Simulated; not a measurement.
# Br4Be2, PBE: a self-consistent calculation at fixed positions

Program: an electronic-structure code (development build), plane waves with its own PAW datasets. The cell is a known structure type with other elements put in, at an estimated volume. It was generated, and needn't be a real material.

## Input

Lengths are in Å, energies in eV and positions fractional. Keys for the starting density, mixing and convergence are left out.

```yaml
crystal:
  lattice:
    - [0.0, 0.0, 5.466438]
    - [5.527095, 0.0, 0.0]
    - [2.763547, 5.128119, -2.733219]
  atoms:
    - { symbol: Br, position: [0.11171, 0.09529, 0.22342], spin: 0.1667 }
    - { symbol: Br, position: [0.88829, 0.90471, 0.77658], spin: 0.1667 }
    - { symbol: Br, position: [0.38829, 0.31871, 0.77658], spin: 0.1667 }
    - { symbol: Br, position: [0.61171, 0.68129, 0.22342], spin: 0.1667 }
    - { symbol: Be, position: [0.25, 0.0, 0.0], spin: 0.1667 }
    - { symbol: Be, position: [0.75, 0.0, 0.0], spin: 0.1667 }
kpoints:
  mp_grid: { grid: [4, 4, 4], shift: [0.0, 0.0, 0.5] }
magnetization:
  spin_polarized: true
scf:
  occupations: { method: fermi_dirac, width: 0.0429 }
hamiltonian:
  pseudopotentials: { kind: paw }
  xc: pbe
basis:
  ecutwfc: 420
total_charge: 1.0
```

## Result

- Free energy: -11325.4160 eV per cell, -1887.5693 eV per atom (its zero depends on the PAW datasets)
- Energy extrapolated to zero smearing: -11325.3922 eV per cell
- Valence electrons: 31
- k-points at the start of the run: 17
- Spin: collinear, with every site's spin moment under 0.01 μB

Electrons near each atom are the smooth valence density's integral over a sphere (radii in Å: Br 1.40, Be 1.31). The spheres may overlap, only waves up to 11 Å⁻¹ are summed, and the values aren't ionic charges.

| Atom | Electrons |
|---|---|
| Br 1 | 6.08 |
| Br 2 | 6.08 |
| Br 3 | 6.08 |
| Br 4 | 6.08 |
| Be 5 | 2.51 |
| Be 6 | 2.51 |

Long-wave Fourier components of the smooth valence density, as its integral over the cell times exp(-iG·r), in electrons:

| h k l | d, Å | Re | Im |
|---|---|---|---|
| 0 0 1 | 5.128 | 5.89 | 0.00 |
| 0 1 0 | 4.866 | 6.35 | 0.00 |
| 0 1 1 | 4.866 | 6.35 | 0.00 |
| 1 1 -1 | 3.098 | 11.3 | 0.00 |
| 1 -1 0 | 3.098 | 11.3 | 0.00 |
| 1 1 1 | 3.098 | -11.3 | 0.00 |
| 1 -1 -2 | 3.098 | -11.3 | 0.00 |
| 0 1 -1 | 2.908 | -0.48 | 0.00 |
| 0 1 2 | 2.908 | -0.48 | 0.00 |
| 0 2 1 | 2.764 | -7.15 | 0.00 |
| 2 0 -1 | 2.733 | 8.55 | 0.00 |
| 0 0 2 | 2.564 | -6.74 | 0.00 |
| 0 2 0 | 2.433 | -0.49 | 0.00 |
| 0 2 2 | 2.433 | -0.49 | 0.00 |

A later search on this cell and these settings reached a state 1.1 meV per atom lower, so the state above isn't the ground state.
